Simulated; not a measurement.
# Co6K2H6, r2SCAN: a self-consistent calculation at fixed positions

Program: an electronic-structure code (development build), plane waves with its own PAW datasets. The cell is a known structure type with other elements put in, at an estimated volume. It was generated, and needn't be a real material.

## Input

Lengths are in Å, energies in eV and positions fractional. Keys for the starting density, mixing and convergence are left out.

```yaml
crystal:
  lattice:
    - [0.0, 4.608244, 4.608244]
    - [4.608244, 0.0, 4.608244]
    - [4.608244, 4.608244, 0.0]
  atoms:
    - { symbol: Co, position: [0.8622, 0.1378, 0.1378] }
    - { symbol: Co, position: [0.1378, 0.8622, 0.1378] }
    - { symbol: Co, position: [0.1378, 0.8622, 0.8622] }
    - { symbol: Co, position: [0.8622, 0.1378, 0.8622] }
    - { symbol: Co, position: [0.1378, 0.1378, 0.8622] }
    - { symbol: Co, position: [0.8622, 0.8622, 0.1378] }
    - { symbol: K, position: [0.25, 0.25, 0.25] }
    - { symbol: K, position: [0.75, 0.75, 0.75] }
    - { symbol: H, position: [0.7428, 0.2572, 0.2572] }
    - { symbol: H, position: [0.2572, 0.7428, 0.2572] }
    - { symbol: H, position: [0.2572, 0.7428, 0.7428] }
    - { symbol: H, position: [0.7428, 0.2572, 0.7428] }
    - { symbol: H, position: [0.2572, 0.2572, 0.7428] }
    - { symbol: H, position: [0.7428, 0.7428, 0.2572] }
kpoints:
  mp_grid: { grid: [4, 4, 4], shift: [0.0, 0.0, 0.0] }
magnetization:
  spin_polarized: false
scf:
  occupations: { method: gaussian, width: 0.0685 }
  lower_state_search: "off"
hamiltonian:
  pseudopotentials: { kind: paw }
  xc: r2scan
basis:
  ecutwfc: 500
```

## Result

- Free energy: -33924.4008 eV per cell, -2423.1715 eV per atom (its zero depends on the PAW datasets)
- Energy extrapolated to zero smearing: -33924.3674 eV per cell
- Valence electrons: 126
- k-points at the start of the run: 8
- Spin: not polarised

Electrons near each atom are the smooth valence density's integral over a sphere (radii in Å: Co 1.39, K 1.40, H 0.66). The spheres may overlap, only waves up to 11 Å⁻¹ are summed, and the values aren't ionic charges.

| Atom | Electrons |
|---|---|
| Co 1 | 21.48 |
| Co 2 | 21.48 |
| Co 3 | 21.48 |
| Co 4 | 21.48 |
| Co 5 | 21.48 |
| Co 6 | 21.48 |
| K 7 | 7.80 |
| K 8 | 7.80 |
| H 9 | 1.20 |
| H 10 | 1.20 |
| H 11 | 1.20 |
| H 12 | 1.20 |
| H 13 | 1.20 |
| H 14 | 1.20 |

Long-wave Fourier components of the smooth valence density, as its integral over the cell times exp(-iG·r), in electrons:

| h k l | d, Å | Re | Im |
|---|---|---|---|
| 0 0 1 | 5.321 | 59.3 | 0.00 |
| 0 1 0 | 5.321 | 59.3 | 0.00 |
| 1 0 0 | 5.321 | 59.3 | 0.00 |
| 1 1 1 | 5.321 | 59.3 | 0.00 |
| 0 1 1 | 4.608 | 42.9 | 0.00 |
| 1 0 1 | 4.608 | 42.9 | 0.00 |
| 1 1 0 | 4.608 | 42.9 | 0.00 |
| 0 1 -1 | 3.259 | 27.3 | 0.00 |
| 1 0 -1 | 3.259 | 27.3 | 0.00 |
| 1 1 2 | 3.259 | 27.3 | 0.00 |
| 1 2 1 | 3.259 | 27.3 | 0.00 |
| 1 -1 0 | 3.259 | 27.3 | 0.00 |
| 2 1 1 | 3.259 | 27.3 | 0.00 |
| 0 1 2 | 2.779 | 10.7 | 0.00 |

This state isn't known to be the ground state.
